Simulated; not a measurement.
# Sr2Ti2O6, r2SCAN +U: a self-consistent calculation at fixed positions

Program: an electronic-structure code (development build), plane waves with its own PAW datasets. The cell matches entry 9006864 of the Crystallography Open Database, at 0.974 times its volume per atom.

## Input

Lengths are in Å, energies in eV and positions fractional. Keys for the starting density, mixing and convergence are left out.

```yaml
crystal:
  lattice:
    - [3.87129611, 3.87129611, 0.0]
    - [0.0, 3.87129611, 3.87129611]
    - [3.87129611, 0.0, 3.87129611]
  atoms:
    - { symbol: Sr, position: [0.25, 0.25, 0.25] }
    - { symbol: Sr, position: [0.75, 0.75, 0.75] }
    - { symbol: Ti, position: [0.0, 0.0, 0.0] }
    - { symbol: Ti, position: [0.5, 0.5, 0.5] }
    - { symbol: O, position: [0.25, 0.75, 0.25] }
    - { symbol: O, position: [0.75, 0.25, 0.75] }
    - { symbol: O, position: [0.25, 0.25, 0.75] }
    - { symbol: O, position: [0.75, 0.75, 0.25] }
    - { symbol: O, position: [0.25, 0.75, 0.75] }
    - { symbol: O, position: [0.75, 0.25, 0.25] }
kpoints:
  mp_grid: { grid: [4, 4, 4], shift: [0.0, 0.0, 0.0] }
magnetization:
  spin_polarized: false
scf:
  occupations: { method: gaussian, width: 0.0261 }
hamiltonian:
  pseudopotentials: { kind: paw }
  xc: r2scan
  hubbard:
    projectors: all-electron-ortho-atomic
    sites: [{ species: Ti, l: d, u: 2.12, j: 0.77 }]
basis:
  ecutwfc: 500
```

## Result

- Free energy: -15547.0410 eV per cell, -1554.7041 eV per atom (its zero depends on the PAW datasets)
- Energy extrapolated to zero smearing: -15547.0410 eV per cell
- Valence electrons: 80
- k-points at the start of the run: 8
- Spin: not polarised

Electrons near each atom are the smooth valence density's integral over a sphere (radii in Å: Sr 1.40, Ti 1.40, O 0.95). The spheres may overlap, only waves up to 11 Å⁻¹ are summed, and the values aren't ionic charges.

| Atom | Electrons |
|---|---|
| Sr 1 | 8.07 |
| Sr 2 | 8.07 |
| Ti 3 | 12.15 |
| Ti 4 | 12.15 |
| O 5 | 5.81 |
| O 6 | 5.81 |
| O 7 | 5.81 |
| O 8 | 5.81 |
| O 9 | 5.81 |
| O 10 | 5.81 |

Eigenvalues of the Hubbard occupation matrices (for one spin):

- Ti 3 3d: 0.18 0.18 0.18 0.30 0.30
- Ti 4 3d: 0.18 0.18 0.18 0.30 0.30

Long-wave Fourier components of the smooth valence density, as its integral over the cell times exp(-iG·r), in electrons:

| h k l | d, Å | Re | Im |
|---|---|---|---|
| 1 0 1 | 3.871 | 15.2 | 0.00 |
| 1 1 0 | 3.871 | 15.2 | 0.00 |
| 0 1 1 | 3.871 | 15.2 | 0.00 |
| 1 2 1 | 2.737 | 12.9 | 0.00 |
| 1 -1 0 | 2.737 | 12.9 | 0.00 |
| 0 1 -1 | 2.737 | 12.9 | 0.00 |
| 1 0 -1 | 2.737 | 12.9 | 0.00 |
| 1 1 2 | 2.737 | 12.9 | 0.00 |
| 2 1 1 | 2.737 | 12.9 | 0.00 |
| 0 2 0 | 2.235 | -16.3 | 0.00 |
| 2 0 0 | 2.235 | -16.3 | 0.00 |
| 2 2 2 | 2.235 | -16.3 | 0.00 |
| 0 0 2 | 2.235 | -16.3 | 0.00 |
| 2 0 2 | 1.936 | 30.9 | 0.00 |

This state isn't known to be the ground state.
